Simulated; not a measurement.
# Li4Te2Na2Be2Sb2, PBE: a self-consistent calculation at fixed positions

Program: an electronic-structure code (development build), plane waves with its own PAW datasets. The cell is a stack of two films. It was generated, and needn't be a real material.

## Input

Lengths are in Å, energies in eV and positions fractional. Keys for the starting density, mixing and convergence are left out.

```yaml
crystal:
  lattice:
    - [4.258493, 0.010452, 0.00484]
    - [2.138298, 3.694947, 0.009496]
    - [0.019288, 0.032567, 16.943803]
  atoms:
    - { symbol: Li, position: [0.173871, 0.207916, 0.199981] }
    - { symbol: Li, position: [0.483925, 0.547209, 0.437999] }
    - { symbol: Li, position: [0.463631, 0.556514, 0.068219] }
    - { symbol: Li, position: [0.818723, 0.897597, 0.309821] }
    - { symbol: Te, position: [0.803192, 0.869342, 0.128767] }
    - { symbol: Te, position: [0.156297, 0.265165, 0.377981] }
    - { symbol: Na, position: [0.977295, 0.772016, 0.703852] }
    - { symbol: Na, position: [0.964114, 0.766344, 0.931776] }
    - { symbol: Be, position: [0.579391, 0.463411, 0.571654] }
    - { symbol: Be, position: [0.287387, 0.062762, 0.813313] }
    - { symbol: Sb, position: [0.61585, 0.450168, 0.822292] }
    - { symbol: Sb, position: [0.292169, 0.145344, 0.571052] }
kpoints:
  mp_grid: { grid: [5, 5, 1], shift: [0.5, 0.0, 0.5] }
magnetization:
  spin_polarized: false
scf:
  occupations: { method: fermi_dirac }
  lower_state_search: "off"
hamiltonian:
  pseudopotentials: { kind: paw }
  xc: pbe
basis:
  ecutwfc: 420
```

## Result

- Free energy: -30910.6816 eV per cell, -2575.8901 eV per atom (its zero depends on the PAW datasets)
- Energy extrapolated to zero smearing: -30910.6664 eV per cell
- Valence electrons: 96
- k-points at the start of the run: 13
- Spin: not polarised

Electrons near each atom are the smooth valence density's integral over a sphere (radii in Å: Li 1.40, Te 1.40, Na 1.40, Be 1.31, Sb 1.40). The spheres may overlap, only waves up to 11 Å⁻¹ are summed, and the values aren't ionic charges.

| Atom | Electrons |
|---|---|
| Li 1 | 2.69 |
| Li 2 | 2.88 |
| Li 3 | 2.72 |
| Li 4 | 2.71 |
| Te 5 | 14.27 |
| Te 6 | 14.27 |
| Na 7 | 8.30 |
| Na 8 | 8.29 |
| Be 9 | 1.83 |
| Be 10 | 1.78 |
| Sb 11 | 13.31 |
| Sb 12 | 13.23 |

Long-wave Fourier components of the smooth valence density, as its integral over the cell times exp(-iG·r), in electrons:

| h k l | d, Å | Re | Im |
|---|---|---|---|
| 0 0 1 | 16.944 | -3.01 | 4.24 |
| 0 0 2 | 8.472 | -2.17 | 1.89 |
| 0 0 3 | 5.648 | -9.80 | -8.15 |
| 0 0 4 | 4.236 | -27.3 | -7.85 |
| 1 1 0 | 3.696 | -13.6 | 9.70 |
| 0 1 0 | 3.690 | 2.89 | -0.10 |
| 1 0 0 | 3.681 | 10.2 | -0.23 |
| 1 1 1 | 3.614 | 14.1 | 29.8 |
| 1 1 -1 | 3.608 | 14.0 | 0.89 |
| 0 1 1 | 3.608 | -7.91 | 13.2 |
| 0 1 -1 | 3.602 | 1.98 | 32.3 |
| 1 0 1 | 3.597 | 0.04 | 18.8 |
| 1 0 -1 | 3.597 | 4.13 | 30.3 |
| 1 1 2 | 3.393 | 4.22 | 6.57 |

This state isn't known to be the ground state.
